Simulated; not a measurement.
# Sm2Os4, a composed functional: a self-consistent calculation at fixed positions

Program: an electronic-structure code (development build), plane waves with its own PAW datasets. The cell is a known structure type with other elements put in, at an estimated volume. It was generated, and needn't be a real material.

## Input

Lengths are in Å, energies in eV and positions fractional. Keys for the starting density, mixing and convergence are left out.

```yaml
crystal:
  lattice:
    - [0.0, 3.867005, 3.867005]
    - [3.867005, 0.0, 3.867005]
    - [3.867005, 3.867005, 0.0]
  atoms:
    - { symbol: Sm, position: [0.0, 0.0, 0.0] }
    - { symbol: Sm, position: [0.25, 0.25, 0.25] }
    - { symbol: Os, position: [0.625, 0.625, 0.625] }
    - { symbol: Os, position: [0.125, 0.625, 0.625] }
    - { symbol: Os, position: [0.625, 0.625, 0.125] }
    - { symbol: Os, position: [0.625, 0.125, 0.625] }
kpoints:
  mp_grid: { grid: [4, 4, 4], shift: [0.0, 0.0, 0.0] }
magnetization:
  spin_polarized: false
scf:
  occupations: { method: fermi_dirac }
  lower_state_search: standard
hamiltonian:
  pseudopotentials: { kind: paw }
  xc: { exchange: r2scan, correlation: pbe }
basis:
  ecutwfc: 500
```

## Result

- Free energy: -62086.6601 eV per cell, -10347.7767 eV per atom (its zero depends on the PAW datasets)
- Energy extrapolated to zero smearing: -62086.4419 eV per cell
- Valence electrons: 96
- k-points at the start of the run: 36 (the crystal's symmetry wasn't imposed)
- Spin: not polarised

Electrons near each atom are the smooth valence density's integral over a sphere (radii in Å: Sm 1.40, Os 1.40). The spheres may overlap, only waves up to 11 Å⁻¹ are summed, and the values aren't ionic charges.

| Atom | Electrons |
|---|---|
| Sm 1 | 13.77 |
| Sm 2 | 13.77 |
| Os 3 | 14.84 |
| Os 4 | 14.84 |
| Os 5 | 14.84 |
| Os 6 | 14.84 |

Long-wave Fourier components of the smooth valence density, as the integral over the cell of the density times exp(-iG·r), in electrons:

| h k l | d, Å | Re | Im |
|---|---|---|---|
| 0 1 0 | 4.465 | -5.60 | 5.60 |
| 1 0 0 | 4.465 | -5.60 | 5.60 |
| 0 0 1 | 4.465 | -5.60 | 5.60 |
| 1 1 1 | 4.465 | -5.60 | -5.60 |
| 1 -1 0 | 2.734 | 15.5 | 0.00 |
| 0 1 -1 | 2.734 | 15.5 | 0.00 |
| 1 0 -1 | 2.734 | 15.5 | 0.00 |
| 1 2 1 | 2.734 | 15.5 | 0.00 |
| 2 1 1 | 2.734 | 15.5 | 0.00 |
| 1 1 2 | 2.734 | 15.5 | 0.00 |
| 0 2 1 | 2.332 | 15.8 | 15.8 |
| 2 0 1 | 2.332 | 15.8 | 15.8 |
| 1 1 -1 | 2.332 | 15.8 | -15.8 |
| 1 2 0 | 2.332 | 15.8 | 15.8 |

This state isn't known to be the ground state. Spin polarisation was switched off, and a magnetic state may lie much lower.
